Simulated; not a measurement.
# Ag3Re3S5H, a composed functional: a self-consistent calculation at fixed positions

Program: an electronic-structure code (development build), plane waves with its own PAW datasets. The cell is a crystal's, with a point defect. It was generated, and needn't be a real material.

## Input

Lengths are in Å, energies in eV and positions fractional. Keys for the starting density, mixing and convergence are left out.

```yaml
crystal:
  lattice:
    - [1.871303, 3.29765, 0.065569]
    - [-1.822137, 3.269264, 0.05279]
    - [0.059848, 0.320014, 17.243559]
  atoms:
    - { symbol: Ag, position: [0.009815, 0.002377, 0.998146] }
    - { symbol: Ag, position: [0.385857, 0.272044, 0.664034] }
    - { symbol: Ag, position: [0.687156, 0.66081, 0.335259] }
    - { symbol: Re, position: [0.968608, 0.990868, 0.498702] }
    - { symbol: Re, position: [0.338733, 0.23176, 0.163164] }
    - { symbol: Re, position: [0.658672, 0.710146, 0.846298] }
    - { symbol: S, position: [0.979494, 0.000551, 0.253353] }
    - { symbol: S, position: [0.98196, 0.015873, 0.739156] }
    - { symbol: S, position: [0.346776, 0.316662, 0.907099] }
    - { symbol: S, position: [0.63547, 0.664243, 0.070906] }
    - { symbol: S, position: [0.378726, 0.309455, 0.409147] }
    - { symbol: H, position: [0.65093, 0.641043, 0.596926] }
kpoints:
  mp_grid: { grid: [6, 6, 1], shift: [0.0, 0.5, 0.0] }
magnetization:
  spin_polarized: false
scf:
  occupations: { method: fermi_dirac }
  lower_state_search: "off"
hamiltonian:
  pseudopotentials: { kind: paw }
  xc: { exchange: r2scan, correlation: pbesol }
basis:
  ecutwfc: 500
```

## Result

- Free energy: -60068.1084 eV per cell, -5005.6757 eV per atom (its zero depends on the PAW datasets)
- Energy extrapolated to zero smearing: -60067.8962 eV per cell
- Valence electrons: 133
- k-points at the start of the run: 18
- Spin: not polarised

Electrons near each atom are the smooth valence density's integral over a sphere (radii in Å: Ag 1.40, Re 1.40, S 1.32, H 0.66). The spheres may overlap, only waves up to 11 Å⁻¹ are summed, and the values aren't ionic charges.

| Atom | Electrons |
|---|---|
| Ag 1 | 18.17 |
| Ag 2 | 18.03 |
| Ag 3 | 18.21 |
| Re 4 | 13.07 |
| Re 5 | 13.27 |
| Re 6 | 13.51 |
| S 7 | 5.48 |
| S 8 | 5.41 |
| S 9 | 5.74 |
| S 10 | 5.55 |
| S 11 | 5.48 |
| H 12 | 0.51 |

Long-wave Fourier components of the smooth valence density, as its integral over the cell times exp(-iG·r), in electrons:

| h k l | d, Å | Re | Im |
|---|---|---|---|
| 0 0 1 | 17.235 | 4.72 | -2.31 |
| 0 0 2 | 8.617 | 0.74 | 5.51 |
| 0 0 3 | 5.745 | 15.7 | -1.07 |
| 0 0 4 | 4.309 | -4.07 | 4.91 |
| 0 0 5 | 3.447 | -5.49 | -3.39 |
| 1 1 0 | 3.281 | -5.05 | 0.98 |
| 1 1 1 | 3.245 | -7.30 | -5.02 |
| 1 0 0 | 3.239 | -3.06 | 3.49 |
| 1 1 -1 | 3.202 | 14.3 | -9.64 |
| 0 1 0 | 3.198 | 13.6 | -4.37 |
| 1 0 1 | 3.197 | 12.5 | -6.05 |
| 1 0 -1 | 3.170 | -0.50 | 0.42 |
| 0 1 1 | 3.151 | 14.5 | 4.66 |
| 0 1 -1 | 3.138 | -0.45 | 0.39 |

This state isn't known to be the ground state.
